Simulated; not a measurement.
# Cu10Sb3Pd, a composed functional: a self-consistent calculation at fixed positions

Program: an electronic-structure code (development build), plane waves with its own PAW datasets. The cell is a crystal's, with a point defect. It was generated, and needn't be a real material.

## Input

Lengths are in Å, energies in eV and positions fractional. Keys for the starting density, mixing and convergence are left out.

```yaml
crystal:
  lattice:
    - [-4.338868, -0.025883, 0.00814]
    - [-0.008893, -0.010737, 4.665256]
    - [0.052658, 9.499985, 2.310944]
  atoms:
    - { symbol: Cu, position: [0.55208, 0.222978, 0.156182] }
    - { symbol: Cu, position: [0.482144, 0.369309, 0.875538] }
    - { symbol: Cu, position: [0.993025, 0.171443, 0.007402] }
    - { symbol: Cu, position: [0.522008, 0.14884, 0.428683] }
    - { symbol: Cu, position: [0.515139, 0.593155, 0.563737] }
    - { symbol: Sb, position: [0.979494, 0.020009, 0.314348] }
    - { symbol: Sb, position: [0.009128, 0.279156, 0.694476] }
    - { symbol: Cu, position: [0.996421, 0.617263, 0.135588] }
    - { symbol: Cu, position: [0.013683, 0.739358, 0.853396] }
    - { symbol: Cu, position: [0.004646, 0.481672, 0.40323] }
    - { symbol: Pd, position: [0.997805, 0.901577, 0.566879] }
    - { symbol: Sb, position: [0.486054, 0.828441, 0.006733] }
    - { symbol: Cu, position: [0.481678, 0.667241, 0.278669] }
    - { symbol: Cu, position: [0.484995, 0.973522, 0.717005] }
kpoints:
  mp_grid: { grid: [4, 4, 2], shift: [0.0, 0.5, 0.0] }
magnetization:
  spin_polarized: false
scf:
  occupations: { method: fermi_dirac, width: 0.0299 }
  lower_state_search: "off"
hamiltonian:
  pseudopotentials: { kind: paw }
  xc:
    exchange: { pbe: { weight: 1.0, kappa: 0.597, mu: 0.1669 } }
    correlation: pbe
basis:
  ecutwfc: 420
```

## Result

- Free energy: -92238.6458 eV per cell, -6588.4747 eV per atom (its zero depends on the PAW datasets)
- Energy extrapolated to zero smearing: -92238.6384 eV per cell
- Valence electrons: 253
- k-points at the start of the run: 16
- Spin: not polarised

Electrons near each atom are the smooth valence density's integral over a sphere (radii in Å: Cu 1.40, Sb 1.40, Pd 1.40). The spheres may overlap, only waves up to 11 Å⁻¹ are summed, and the values aren't ionic charges.

| Atom | Electrons |
|---|---|
| Cu 1 | 18.83 |
| Cu 2 | 18.66 |
| Cu 3 | 18.73 |
| Cu 4 | 18.86 |
| Cu 5 | 18.63 |
| Sb 6 | 13.52 |
| Sb 7 | 13.37 |
| Cu 8 | 18.81 |
| Cu 9 | 18.69 |
| Cu 10 | 18.92 |
| Pd 11 | 17.82 |
| Sb 12 | 13.43 |
| Cu 13 | 18.82 |
| Cu 14 | 18.79 |

Long-wave Fourier components of the smooth valence density, as its integral over the cell times exp(-iG·r), in electrons:

| h k l | d, Å | Re | Im |
|---|---|---|---|
| 0 0 1 | 9.505 | -2.77 | -7.11 |
| 0 0 2 | 4.752 | 5.20 | 4.12 |
| 0 1 0 | 4.535 | 0.16 | 1.52 |
| 0 1 1 | 4.526 | -4.39 | 7.69 |
| 1 0 0 | 4.339 | -6.15 | 3.07 |
| 1 0 -1 | 3.965 | -0.96 | -1.34 |
| 1 0 1 | 3.929 | 16.1 | -2.93 |
| 0 1 -1 | 3.765 | 2.69 | -20.1 |
| 0 1 2 | 3.749 | 5.43 | -18.8 |
| 1 0 -2 | 3.223 | 6.22 | 0.39 |
| 1 0 2 | 3.185 | 19.2 | 5.70 |
| 0 0 3 | 3.168 | -3.04 | -2.46 |
| 1 1 0 | 3.145 | 5.12 | 14.9 |
| 1 1 1 | 3.133 | 6.24 | 7.70 |

This state isn't known to be the ground state.
